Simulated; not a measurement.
# Sc2Pb2O2C2, PBE: a self-consistent calculation at fixed positions

Program: an electronic-structure code (development build), plane waves with its own PAW datasets. The cell is a known structure type with other elements put in, then strained and with its atoms displaced. It was generated, and needn't be a real material.

## Input

Lengths are in Å, energies in eV and positions fractional. Keys for the starting density, mixing and convergence are left out.

```yaml
crystal:
  lattice:
    - [1.820935, 3.134554, 0.006816]
    - [-1.819178, 3.133539, -0.0017]
    - [0.025639, -2.08027, 11.172865]
  atoms:
    - { symbol: Sc, position: [0.975174, 0.016849, 0.999579] }
    - { symbol: Sc, position: [0.497223, 0.543972, 0.506343] }
    - { symbol: Pb, position: [0.705752, 0.733161, 0.207092] }
    - { symbol: Pb, position: [0.263803, 0.250517, 0.782282] }
    - { symbol: O, position: [0.217104, 0.191465, 0.59725] }
    - { symbol: O, position: [0.80402, 0.797328, 0.399158] }
    - { symbol: C, position: [0.594471, 0.627112, 0.853009] }
    - { symbol: C, position: [0.383048, 0.38892, 0.144734] }
kpoints:
  mp_grid: { grid: [6, 6, 2], shift: [0.0, 0.5, 0.5] }
magnetization:
  spin_polarized: false
scf:
  occupations: { method: fermi_dirac }
  lower_state_search: "off"
hamiltonian:
  pseudopotentials: { kind: paw }
  xc: pbe
basis:
  ecutwfc: 420
```

## Result

- Free energy: -29718.1858 eV per cell, -3714.7732 eV per atom (its zero depends on the PAW datasets)
- Energy extrapolated to zero smearing: -29718.0792 eV per cell
- Valence electrons: 70
- k-points at the start of the run: 36
- Spin: not polarised

Electrons near each atom are the smooth valence density's integral over a sphere (radii in Å: Sc 1.40, Pb 1.40, O 0.95, C 1.06). The spheres may overlap, only waves up to 11 Å⁻¹ are summed, and the values aren't ionic charges.

| Atom | Electrons |
|---|---|
| Sc 1 | 9.52 |
| Sc 2 | 9.34 |
| Pb 3 | 12.40 |
| Pb 4 | 12.41 |
| O 5 | 5.67 |
| O 6 | 5.60 |
| C 7 | 3.70 |
| C 8 | 3.75 |

Long-wave Fourier components of the smooth valence density, as its integral over the cell times exp(-iG·r), in electrons:

| h k l | d, Å | Re | Im |
|---|---|---|---|
| 0 0 1 | 11.175 | 1.39 | 0.56 |
| 0 0 2 | 5.587 | -0.33 | -1.91 |
| 0 0 3 | 3.725 | -14.0 | -0.32 |
| 1 0 0 | 3.136 | -4.33 | 0.18 |
| 0 1 0 | 3.132 | -1.30 | 1.31 |
| 1 1 -1 | 3.120 | -0.18 | 1.55 |
| 0 1 -1 | 3.095 | -9.58 | -2.67 |
| 1 0 -1 | 3.092 | -9.72 | 0.97 |
| 1 1 0 | 3.082 | -8.94 | -3.24 |
| 1 0 1 | 2.952 | 24.1 | 2.07 |
| 0 1 1 | 2.943 | 23.8 | -1.05 |
| 1 1 -2 | 2.934 | 24.1 | 0.15 |
| 0 1 -2 | 2.852 | 6.99 | 0.48 |
| 1 0 -2 | 2.845 | 8.24 | -0.36 |

This state isn't known to be the ground state.
